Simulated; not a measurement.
# Ru2Zn6, BLYP: a self-consistent calculation at fixed positions

Program: an electronic-structure code (development build), plane waves with its own PAW datasets. The cell is disordered. It was generated, and needn't be a real material.

## Input

Lengths are in Å, energies in eV and positions fractional. Keys for the starting density, mixing and convergence are left out.

```yaml
crystal:
  lattice:
    - [5.395419, -0.901906, -0.187946]
    - [0.63744, 4.132515, 0.507789]
    - [-0.475492, 0.970928, 5.410231]
  atoms:
    - { symbol: Ru, position: [0.517274, 0.263939, 0.012947] }
    - { symbol: Ru, position: [0.722504, 0.193822, 0.615167] }
    - { symbol: Zn, position: [0.302895, 0.521281, 0.283133] }
    - { symbol: Zn, position: [0.414745, 0.740045, 0.636925] }
    - { symbol: Zn, position: [0.894433, 0.595763, 0.079959] }
    - { symbol: Zn, position: [0.188338, 0.188022, 0.671335] }
    - { symbol: Zn, position: [0.995763, 0.677021, 0.678959] }
    - { symbol: Zn, position: [0.683718, 0.786378, 0.342153] }
kpoints:
  mp_grid: { grid: [4, 5, 4], shift: [0.5, 0.5, 0.0] }
magnetization:
  spin_polarized: false
scf:
  occupations: { method: fermi_dirac }
  lower_state_search: "off"
hamiltonian:
  pseudopotentials: { kind: paw }
  xc: blyp
basis:
  ecutwfc: 420
```

## Result

- Free energy: -31751.4153 eV per cell, -3968.9269 eV per atom (its zero depends on the PAW datasets)
- Energy extrapolated to zero smearing: -31751.3275 eV per cell
- Valence electrons: 104
- k-points at the start of the run: 40
- Spin: not polarised

Electrons near each atom are the smooth valence density's integral over a sphere (radii in Å: Ru 1.40, Zn 1.40). The spheres may overlap, only waves up to 11 Å⁻¹ are summed, and the values aren't ionic charges.

| Atom | Electrons |
|---|---|
| Ru 1 | 15.19 |
| Ru 2 | 15.24 |
| Zn 3 | 11.60 |
| Zn 4 | 11.84 |
| Zn 5 | 11.49 |
| Zn 6 | 11.80 |
| Zn 7 | 11.87 |
| Zn 8 | 11.98 |

Long-wave Fourier components of the smooth valence density, as the integral over the cell of the density times exp(-iG·r), in electrons:

| h k l | d, Å | Re | Im |
|---|---|---|---|
| 1 0 0 | 5.412 | -9.75 | 6.17 |
| 0 0 1 | 5.241 | -11.7 | 10.3 |
| 1 0 -1 | 4.081 | -6.42 | -5.94 |
| 0 1 0 | 4.045 | -13.5 | 2.33 |
| 0 1 1 | 3.746 | 1.04 | 3.12 |
| 1 0 1 | 3.513 | 3.93 | 9.64 |
| 1 1 0 | 3.281 | -7.88 | 15.5 |
| 1 -1 -1 | 3.207 | -7.09 | -13.6 |
| 1 -1 0 | 3.201 | -3.14 | -3.08 |
| 1 1 1 | 2.968 | 0.58 | 16.1 |
| 0 1 -1 | 2.842 | -16.8 | -19.0 |
| 2 0 0 | 2.706 | -3.29 | 3.66 |
| 1 1 -1 | 2.625 | -12.5 | 1.25 |
| 0 0 2 | 2.620 | -6.93 | -26.3 |

This state isn't known to be the ground state.
